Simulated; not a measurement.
# TaCuN2, a composed functional: a self-consistent calculation at fixed positions

Program: an electronic-structure code (development build), plane waves with its own PAW datasets. The cell is strained, with displaced atoms. It was generated, and needn't be a real material.

## Input

Lengths are in Å, energies in eV and positions fractional. Keys for the starting density, mixing and convergence are left out.

```yaml
crystal:
  lattice:
    - [3.254369, 0.050313, 0.100564]
    - [-1.583613, 2.706106, -0.023837]
    - [0.15735, -1.764238, 5.961121]
  atoms:
    - { symbol: Ta, position: [0.485871, 0.986542, 0.500052] }
    - { symbol: Cu, position: [0.997889, 0.996252, 0.001639] }
    - { symbol: "N", position: [0.134591, 0.245098, 0.374017] }
    - { symbol: "N", position: [0.872157, 0.760598, 0.638498] }
kpoints:
  mp_grid: { grid: [6, 7, 3], shift: [0.5, 0.0, 0.5] }
magnetization:
  spin_polarized: false
scf:
  occupations: { method: fermi_dirac, width: 0.0583 }
  lower_state_search: "off"
hamiltonian:
  pseudopotentials: { kind: paw }
  xc: { exchange: rpbe, correlation: lyp }
basis:
  ecutwfc: 420
```

## Result

- Free energy: -17335.4740 eV per cell, -4333.8685 eV per atom (its zero depends on the PAW datasets)
- Energy extrapolated to zero smearing: -17335.4740 eV per cell
- Valence electrons: 42
- k-points at the start of the run: 63
- Spin: not polarised

Electrons near each atom are the smooth valence density's integral over a sphere (radii in Å: Ta 1.40, Cu 1.40, N 1.02). The spheres may overlap, only waves up to 11 Å⁻¹ are summed, and the values aren't ionic charges.

| Atom | Electrons |
|---|---|
| Ta 1 | 12.03 |
| Cu 2 | 18.17 |
| N 3 | 5.22 |
| N 4 | 5.16 |

Long-wave Fourier components of the smooth valence density, as its integral over the cell times exp(-iG·r), in electrons:

| h k l | d, Å | Re | Im |
|---|---|---|---|
| 0 0 1 | 5.969 | 0.79 | 0.08 |
| 0 0 2 | 2.985 | 20.4 | -0.24 |
| 1 0 0 | 2.823 | 12.7 | -0.46 |
| 1 -1 0 | 2.705 | 13.1 | -0.18 |
| 0 1 -1 | 2.692 | 12.7 | 0.08 |
| 1 -1 1 | 2.666 | 19.0 | -0.26 |
| 1 0 -1 | 2.651 | 19.8 | 0.84 |
| 0 1 0 | 2.624 | 19.3 | 0.77 |
| 1 0 1 | 2.463 | 12.3 | 0.84 |
| 0 1 -2 | 2.313 | 11.9 | 0.64 |
| 1 -1 -1 | 2.302 | 11.9 | -0.16 |
| 1 -1 2 | 2.231 | 4.44 | -0.09 |
| 0 1 1 | 2.190 | 4.24 | 0.04 |
| 1 0 -2 | 2.156 | 4.13 | -0.18 |

This state isn't known to be the ground state.
